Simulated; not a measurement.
# Y4Nb2Si4C2, PBE: a self-consistent calculation at fixed positions

Program: an electronic-structure code (development build), plane waves with its own PAW datasets. The cell is a known structure type with other elements put in, then strained and with its atoms displaced. It was generated, and needn't be a real material.

## Input

Lengths are in Å, energies in eV and positions fractional. Keys for the starting density, mixing and convergence are left out.

```yaml
crystal:
  lattice:
    - [7.187083, -0.004521, -0.018665]
    - [-0.004521, 7.205349, 0.001523]
    - [-0.011265, 0.000919, 4.380611]
  atoms:
    - { symbol: "Y", position: [0.183641, 0.674771, 0.502864] }
    - { symbol: "Y", position: [0.334344, 0.186111, 0.487838] }
    - { symbol: "Y", position: [0.82705, 0.318113, 0.505852] }
    - { symbol: "Y", position: [0.678916, 0.821601, 0.497635] }
    - { symbol: Nb, position: [0.002729, 0.000509, 0.991647] }
    - { symbol: Nb, position: [0.494872, 0.493398, 0.000334] }
    - { symbol: Si, position: [0.624521, 0.127055, 0.005943] }
    - { symbol: Si, position: [0.877218, 0.621379, 0.996631] }
    - { symbol: Si, position: [0.366463, 0.873638, 0.002438] }
    - { symbol: Si, position: [0.129894, 0.380157, 0.994418] }
    - { symbol: C, position: [0.999097, 0.002903, 0.491469] }
    - { symbol: C, position: [0.494017, 0.494249, 0.497035] }
kpoints:
  mp_grid: { grid: [3, 3, 4], shift: [0.5, 0.5, 0.0] }
magnetization:
  spin_polarized: false
scf:
  occupations: { method: fermi_dirac }
  lower_state_search: "off"
hamiltonian:
  pseudopotentials: { kind: paw }
  xc: pbe
basis:
  ecutwfc: 420
```

## Result

- Free energy: -27552.4337 eV per cell, -2296.0361 eV per atom (its zero depends on the PAW datasets)
- Energy extrapolated to zero smearing: -27552.3230 eV per cell
- Valence electrons: 94
- k-points at the start of the run: 19
- Spin: not polarised

Electrons near each atom are the smooth valence density's integral over a sphere (radii in Å: Y 1.40, Nb 1.40, Si 1.40, C 1.06). The spheres may overlap, only waves up to 11 Å⁻¹ are summed, and the values aren't ionic charges.

| Atom | Electrons |
|---|---|
| Y 1 | 8.92 |
| Y 2 | 8.93 |
| Y 3 | 8.90 |
| Y 4 | 8.88 |
| Nb 5 | 11.32 |
| Nb 6 | 11.35 |
| Si 7 | 3.34 |
| Si 8 | 3.32 |
| Si 9 | 3.32 |
| Si 10 | 3.37 |
| C 11 | 3.65 |
| C 12 | 3.69 |

Long-wave Fourier components of the smooth valence density, as its integral over the cell times exp(-iG·r), in electrons:

| h k l | d, Å | Re | Im |
|---|---|---|---|
| 0 1 0 | 7.205 | -0.59 | -1.08 |
| 1 0 0 | 7.187 | -0.55 | -0.83 |
| 1 -1 0 | 5.092 | 15.4 | 0.42 |
| 1 1 0 | 5.085 | 15.9 | 1.87 |
| 0 0 1 | 4.381 | -8.44 | -0.02 |
| 1 0 -1 | 3.749 | 0.88 | -1.49 |
| 0 1 1 | 3.744 | -0.08 | -0.15 |
| 0 1 -1 | 3.742 | 0.48 | 0.22 |
| 1 0 1 | 3.732 | 0.07 | 0.45 |
| 0 2 0 | 3.603 | 5.59 | 0.77 |
| 2 0 0 | 3.594 | 6.54 | 1.64 |
| 1 -1 -1 | 3.327 | 11.7 | -0.48 |
| 1 1 -1 | 3.325 | 11.2 | -1.21 |
| 1 -1 1 | 3.314 | 11.0 | -1.25 |

This state isn't known to be the ground state.
